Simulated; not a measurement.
# Dy2As4Cu2, a composed functional: a self-consistent calculation at fixed positions

Program: an electronic-structure code (development build), plane waves with its own PAW datasets. The cell is strained, with displaced atoms. It was generated, and needn't be a real material.

## Input

Lengths are in Å, energies in eV and positions fractional. Keys for the starting density, mixing and convergence are left out.

```yaml
crystal:
  lattice:
    - [3.873047, 0.000688, -0.013381]
    - [0.000688, 3.881876, 0.011042]
    - [-0.033924, 0.027995, 9.760269]
  atoms:
    - { symbol: Dy, position: [0.258739, 0.248154, 0.246565] }
    - { symbol: Dy, position: [0.734051, 0.752827, 0.756096] }
    - { symbol: As, position: [0.770509, 0.258105, 0.002393] }
    - { symbol: As, position: [0.248576, 0.748111, 0.996853] }
    - { symbol: As, position: [0.744795, 0.749636, 0.339683] }
    - { symbol: As, position: [0.239741, 0.249902, 0.655812] }
    - { symbol: Cu, position: [0.745871, 0.242401, 0.501862] }
    - { symbol: Cu, position: [0.252881, 0.762008, 0.49934] }
kpoints:
  mp_grid: { grid: [5, 5, 2], shift: [0.0, 0.5, 0.5] }
magnetization:
  spin_polarized: false
scf:
  occupations: { method: fermi_dirac }
  lower_state_search: "off"
hamiltonian:
  pseudopotentials: { kind: paw }
  xc:
    exchange: { pbe: { weight: 1.0, kappa: 0.574, mu: 0.1203 } }
    correlation: pbe
basis:
  ecutwfc: 420
```

## Result

- Free energy: -53329.4451 eV per cell, -6666.1806 eV per atom (its zero depends on the PAW datasets)
- Energy extrapolated to zero smearing: -53328.7036 eV per cell
- Valence electrons: 138
- k-points at the start of the run: 25
- Spin: not polarised

Electrons near each atom are the smooth valence density's integral over a sphere (radii in Å: Dy 1.40, As 1.40, Cu 1.40). The spheres may overlap, only waves up to 11 Å⁻¹ are summed, and the values aren't ionic charges.

| Atom | Electrons |
|---|---|
| Dy 1 | 17.97 |
| Dy 2 | 17.96 |
| As 3 | 14.01 |
| As 4 | 14.01 |
| As 5 | 14.30 |
| As 6 | 14.31 |
| Cu 7 | 18.80 |
| Cu 8 | 18.79 |

Long-wave Fourier components of the smooth valence density, as its integral over the cell times exp(-iG·r), in electrons:

| h k l | d, Å | Re | Im |
|---|---|---|---|
| 0 0 1 | 9.760 | -22.8 | -0.03 |
| 0 0 2 | 4.880 | 16.3 | 0.12 |
| 0 1 0 | 3.882 | 1.67 | -0.01 |
| 1 0 0 | 3.873 | -1.06 | -0.13 |
| 0 1 1 | 3.614 | -12.4 | 0.67 |
| 1 0 -1 | 3.608 | 11.4 | 0.16 |
| 0 1 -1 | 3.600 | 7.14 | 0.42 |
| 1 0 1 | 3.591 | -7.43 | 0.65 |
| 0 0 3 | 3.253 | 9.33 | 1.45 |
| 0 1 2 | 3.046 | -20.4 | -0.52 |
| 1 0 -2 | 3.044 | 21.5 | 0.47 |
| 0 1 -2 | 3.030 | 22.0 | -0.49 |
| 1 0 2 | 3.023 | -16.2 | -1.55 |
| 1 1 0 | 2.742 | 4.09 | -3.19 |

This state isn't known to be the ground state.
